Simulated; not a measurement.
# Rh4Si4Ba2, PBE: a self-consistent calculation at fixed positions

Program: an electronic-structure code (development build), plane waves with its own PAW datasets. The cell is a known structure type with other elements put in, then strained and with its atoms displaced. It was generated, and needn't be a real material.

## Input

Lengths are in Å, energies in eV and positions fractional. Keys for the starting density, mixing and convergence are left out.

```yaml
crystal:
  lattice:
    - [3.397809, 2.641833, -0.129697]
    - [3.369102, -2.606955, -0.093778]
    - [0.389533, 0.076067, -11.318811]
  atoms:
    - { symbol: Rh, position: [0.235737, 0.169293, 0.004297] }
    - { symbol: Rh, position: [0.761734, 0.788754, 0.486102] }
    - { symbol: Rh, position: [0.802828, 0.852061, 0.984286] }
    - { symbol: Rh, position: [0.214662, 0.254238, 0.508862] }
    - { symbol: Si, position: [0.26835, 0.723849, 0.426801] }
    - { symbol: Si, position: [0.720523, 0.330548, 0.947806] }
    - { symbol: Si, position: [0.675502, 0.387318, 0.592504] }
    - { symbol: Si, position: [0.321385, 0.644527, 0.086645] }
    - { symbol: Ba, position: [0.218222, 0.821852, 0.749229] }
    - { symbol: Ba, position: [0.820651, 0.22096, 0.281474] }
kpoints:
  mp_grid: { grid: [4, 5, 2], shift: [0.5, 0.5, 0.5] }
magnetization:
  spin_polarized: false
scf:
  occupations: { method: fermi_dirac }
  lower_state_search: "off"
hamiltonian:
  pseudopotentials: { kind: paw }
  xc: pbe
basis:
  ecutwfc: 420
```

## Result

- Free energy: -40057.5345 eV per cell, -4005.7535 eV per atom (its zero depends on the PAW datasets)
- Energy extrapolated to zero smearing: -40057.4435 eV per cell
- Valence electrons: 104
- k-points at the start of the run: 20
- Spin: not polarised

Electrons near each atom are the smooth valence density's integral over a sphere (radii in Å: Rh 1.40, Si 1.40, Ba 1.40). The spheres may overlap, only waves up to 11 Å⁻¹ are summed, and the values aren't ionic charges.

| Atom | Electrons |
|---|---|
| Rh 1 | 16.77 |
| Rh 2 | 16.86 |
| Rh 3 | 16.85 |
| Rh 4 | 16.71 |
| Si 5 | 4.15 |
| Si 6 | 4.53 |
| Si 7 | 3.87 |
| Si 8 | 3.62 |
| Ba 9 | 7.44 |
| Ba 10 | 7.46 |

Long-wave Fourier components of the smooth valence density, as its integral over the cell times exp(-iG·r), in electrons:

| h k l | d, Å | Re | Im |
|---|---|---|---|
| 0 0 1 | 11.299 | -1.58 | 0.50 |
| 0 0 2 | 5.649 | 51.5 | 4.60 |
| 1 0 0 | 4.165 | 10.4 | -0.83 |
| 0 1 0 | 4.125 | 16.3 | -1.29 |
| 1 0 1 | 3.975 | 7.59 | -2.02 |
| 0 1 1 | 3.913 | 4.50 | 0.69 |
| 1 0 -1 | 3.843 | -5.36 | -0.49 |
| 0 1 -1 | 3.837 | 16.6 | -1.86 |
| 0 0 3 | 3.766 | 3.65 | 0.39 |
| 1 0 2 | 3.438 | -2.48 | 2.38 |
| 0 1 2 | 3.381 | 6.67 | 1.66 |
| 1 1 0 | 3.377 | -25.3 | 1.73 |
| 1 1 1 | 3.297 | 5.47 | 1.98 |
| 0 1 -2 | 3.283 | 15.2 | -4.39 |

This state isn't known to be the ground state.
